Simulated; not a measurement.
# Hf2Se4, r2SCAN: a self-consistent calculation at fixed positions

Program: an electronic-structure code (development build), plane waves with its own PAW datasets. The cell is a known structure type with other elements put in, then strained and with its atoms displaced. It was generated, and needn't be a real material.

## Input

Lengths are in Å, energies in eV and positions fractional. Keys for the starting density, mixing and convergence are left out.

```yaml
crystal:
  lattice:
    - [-0.043379, 4.060972, 4.23716]
    - [4.015035, 0.067871, 4.12591]
    - [4.173279, 4.107966, -0.090373]
  atoms:
    - { symbol: Hf, position: [0.018751, 0.011153, 0.984022] }
    - { symbol: Hf, position: [0.242395, 0.249647, 0.262278] }
    - { symbol: Se, position: [0.635094, 0.607547, 0.632472] }
    - { symbol: Se, position: [0.144285, 0.626273, 0.607863] }
    - { symbol: Se, position: [0.627663, 0.633418, 0.123771] }
    - { symbol: Se, position: [0.631113, 0.143093, 0.600932] }
kpoints:
  mp_grid: { grid: [4, 4, 4], shift: [0.0, 0.5, 0.5] }
magnetization:
  spin_polarized: false
scf:
  occupations: { method: fermi_dirac }
  lower_state_search: "off"
hamiltonian:
  pseudopotentials: { kind: paw }
  xc: r2scan
basis:
  ecutwfc: 500
```

## Result

- Free energy: -53374.6113 eV per cell, -8895.7686 eV per atom (its zero depends on the PAW datasets)
- Energy extrapolated to zero smearing: -53374.5021 eV per cell
- Valence electrons: 116
- k-points at the start of the run: 32
- Spin: not polarised

Electrons near each atom are the smooth valence density's integral over a sphere (radii in Å: Hf 1.40, Se 1.40). The spheres may overlap, only waves up to 11 Å⁻¹ are summed, and the values aren't ionic charges.

| Atom | Electrons |
|---|---|
| Hf 1 | 23.52 |
| Hf 2 | 23.53 |
| Se 3 | 14.83 |
| Se 4 | 14.85 |
| Se 5 | 14.83 |
| Se 6 | 14.85 |

Long-wave Fourier components of the smooth valence density, as the integral over the cell of the density times exp(-iG·r), in electrons:

| h k l | d, Å | Re | Im |
|---|---|---|---|
| 0 0 1 | 4.880 | -1.02 | -2.41 |
| 1 0 0 | 4.804 | 3.39 | -5.06 |
| 1 1 1 | 4.745 | 2.21 | 1.40 |
| 0 1 0 | 4.638 | 0.93 | -5.48 |
| 1 1 0 | 4.223 | 2.95 | -5.12 |
| 0 1 1 | 4.111 | 2.21 | 2.22 |
| 1 0 1 | 4.049 | 0.29 | 0.40 |
| 1 0 -1 | 3.020 | 34.1 | -1.07 |
| 2 1 1 | 2.932 | 33.7 | -2.16 |
| 1 1 2 | 2.927 | 33.5 | 2.07 |
| 0 1 -1 | 2.914 | 33.6 | 2.36 |
| 1 2 1 | 2.877 | 33.2 | -4.55 |
| 1 -1 0 | 2.845 | 33.1 | -1.06 |
| 1 1 -1 | 2.567 | 25.1 | -37.7 |

This state isn't known to be the ground state.
